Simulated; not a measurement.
# CsP3Zn4, a composed functional: a self-consistent calculation at fixed positions

Program: an electronic-structure code (development build), plane waves with its own PAW datasets. The cell is strained, with displaced atoms. It was generated, and needn't be a real material.

## Input

Lengths are in Å, energies in eV and positions fractional. Keys for the starting density, mixing and convergence are left out.

```yaml
crystal:
  lattice:
    - [3.919494, -0.01066, -0.088301]
    - [-0.01066, 3.829465, 0.016813]
    - [-0.223332, 0.042524, 10.279749]
  atoms:
    - { symbol: Cs, position: [0.996772, 0.998918, 0.494844] }
    - { symbol: P, position: [0.496299, 0.483522, 0.279113] }
    - { symbol: P, position: [0.465404, 0.490649, 0.731054] }
    - { symbol: P, position: [0.014355, 0.008728, 0.999349] }
    - { symbol: Zn, position: [0.974075, 0.50528, 0.151789] }
    - { symbol: Zn, position: [0.490664, 0.005263, 0.15418] }
    - { symbol: Zn, position: [0.981298, 0.503911, 0.839345] }
    - { symbol: Zn, position: [0.491849, 0.011118, 0.834567] }
kpoints:
  mp_grid: { grid: [5, 5, 2], shift: [0.0, 0.0, 0.0] }
magnetization:
  spin_polarized: false
scf:
  occupations: { method: fermi_dirac }
  lower_state_search: "off"
hamiltonian:
  pseudopotentials: { kind: paw }
  xc:
    exchange: { pbe: { weight: 1.0, kappa: 0.969, mu: 0.1221 } }
    correlation: pbesol
basis:
  ecutwfc: 420
```

## Result

- Free energy: -20931.1644 eV per cell, -2616.3956 eV per atom (its zero depends on the PAW datasets)
- Energy extrapolated to zero smearing: -20931.1603 eV per cell
- Valence electrons: 72
- k-points at the start of the run: 26
- Spin: not polarised

Electrons near each atom are the smooth valence density's integral over a sphere (radii in Å: Cs 1.40, P 1.39, Zn 1.40). The spheres may overlap, only waves up to 11 Å⁻¹ are summed, and the values aren't ionic charges.

| Atom | Electrons |
|---|---|
| Cs 1 | 6.69 |
| P 2 | 4.73 |
| P 3 | 5.00 |
| P 4 | 4.76 |
| Zn 5 | 11.58 |
| Zn 6 | 11.64 |
| Zn 7 | 11.69 |
| Zn 8 | 11.76 |

Long-wave Fourier components of the smooth valence density, as its integral over the cell times exp(-iG·r), in electrons:

| h k l | d, Å | Re | Im |
|---|---|---|---|
| 0 0 1 | 10.272 | 20.4 | 0.57 |
| 0 0 2 | 5.136 | -14.1 | -0.21 |
| 1 0 0 | 3.917 | 1.46 | 0.76 |
| 0 1 0 | 3.829 | 1.51 | -1.01 |
| 1 0 -1 | 3.715 | -1.35 | 0.78 |
| 1 0 1 | 3.607 | 0.25 | 0.53 |
| 0 1 1 | 3.598 | -0.88 | -0.43 |
| 0 1 -1 | 3.578 | -1.38 | -0.18 |
| 0 0 3 | 3.424 | -34.6 | -3.88 |
| 1 0 -2 | 3.183 | 9.82 | -0.33 |
| 0 1 2 | 3.082 | 8.41 | 0.25 |
| 0 1 -2 | 3.058 | 7.50 | 0.61 |
| 1 0 2 | 3.050 | 9.45 | 0.01 |
| 1 -1 0 | 2.745 | -24.8 | -4.32 |

This state isn't known to be the ground state.
